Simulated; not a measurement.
# Pb3O8V2, revPBE +U: a self-consistent calculation at fixed positions

Program: an electronic-structure code (development build), plane waves with its own PAW datasets. The cell is strained, with displaced atoms. It was generated, and needn't be a real material.

## Input

Lengths are in Å, energies in eV and positions fractional. Keys for the starting density, mixing and convergence are left out.

```yaml
crystal:
  lattice:
    - [7.40286293, -0.23548676, 0.17977189]
    - [4.97018682, 5.52135315, 0.01052962]
    - [5.1882385, 2.06178759, 5.02324954]
  atoms:
    - { symbol: Pb, position: [0.00307755, 0.98544323, 0.01093887] }
    - { symbol: O, position: [0.34504282, 0.32082123, 0.33906522] }
    - { symbol: O, position: [0.67545219, 0.65775241, 0.66631953] }
    - { symbol: O, position: [0.28241252, 0.28953662, 0.73715344] }
    - { symbol: O, position: [0.7468578, 0.2749429, 0.27520709] }
    - { symbol: O, position: [0.28992863, 0.75323069, 0.25898644] }
    - { symbol: O, position: [0.72776455, 0.72941616, 0.23763132] }
    - { symbol: O, position: [0.69749666, 0.28083271, 0.70803891] }
    - { symbol: O, position: [0.26056894, 0.72179577, 0.72525921] }
    - { symbol: Pb, position: [0.1993457, 0.22603558, 0.19339951] }
    - { symbol: Pb, position: [0.79551588, 0.78404637, 0.79870984] }
    - { symbol: V, position: [0.39642936, 0.42177363, 0.41752293], spin: 2.0 }
    - { symbol: V, position: [0.57894592, 0.60230961, 0.59695638], spin: 2.0 }
kpoints:
  mp_grid: { grid: [4, 4, 4], shift: [0.5, 0.5, 0.0] }
magnetization:
  spin_polarized: true
scf:
  occupations: { method: fermi_dirac }
hamiltonian:
  pseudopotentials: { kind: paw }
  xc: revpbe
  hubbard:
    projectors: all-electron-ortho-atomic
    sites: [{ species: V, l: d, u_eff: 3.77 }]
basis:
  ecutwfc: 420
```

## Result

- Free energy: -46125.4140 eV per cell, -3548.1088 eV per atom (its zero depends on the PAW datasets)
- Energy extrapolated to zero smearing: -46125.4140 eV per cell
- Valence electrons: 116
- k-points at the start of the run: 32
- Spin: collinear, with every site's spin moment under 0.01 μB

Electrons near each atom are the smooth valence density's integral over a sphere (radii in Å: Pb 1.40, O 0.95, V 1.40). The spheres may overlap, only waves up to 11 Å⁻¹ are summed, and the values aren't ionic charges.

| Atom | Electrons |
|---|---|
| Pb 1 | 11.69 |
| O 2 | 5.92 |
| O 3 | 6.06 |
| O 4 | 5.82 |
| O 5 | 5.66 |
| O 6 | 5.68 |
| O 7 | 5.65 |
| O 8 | 5.71 |
| O 9 | 5.82 |
| Pb 10 | 11.67 |
| Pb 11 | 11.68 |
| V 12 | 15.93 |
| V 13 | 16.40 |

Long-wave Fourier components of the smooth valence density, as its integral over the cell times exp(-iG·r), in electrons:

| h k l | d, Å | Re | Im |
|---|---|---|---|
| 1 1 1 | 6.574 | -2.23 | -0.44 |
| 0 1 0 | 5.212 | -13.6 | 2.02 |
| 1 0 0 | 4.998 | -11.9 | -1.09 |
| 0 0 1 | 4.938 | -9.53 | 0.09 |
| 1 0 1 | 4.825 | 9.15 | -2.07 |
| 0 1 1 | 4.613 | 7.05 | -0.85 |
| 1 1 0 | 4.426 | 6.58 | 1.03 |
| 1 2 1 | 3.605 | -6.61 | 1.67 |
| 1 1 2 | 3.598 | -9.46 | 0.47 |
| 2 1 1 | 3.550 | -7.62 | -0.59 |
| 2 2 2 | 3.287 | -20.5 | 1.14 |
| 2 1 2 | 3.238 | 34.2 | 1.57 |
| 1 2 2 | 3.159 | 30.9 | -2.67 |
| 1 -1 0 | 3.121 | 40.4 | 0.50 |

This state isn't known to be the ground state.
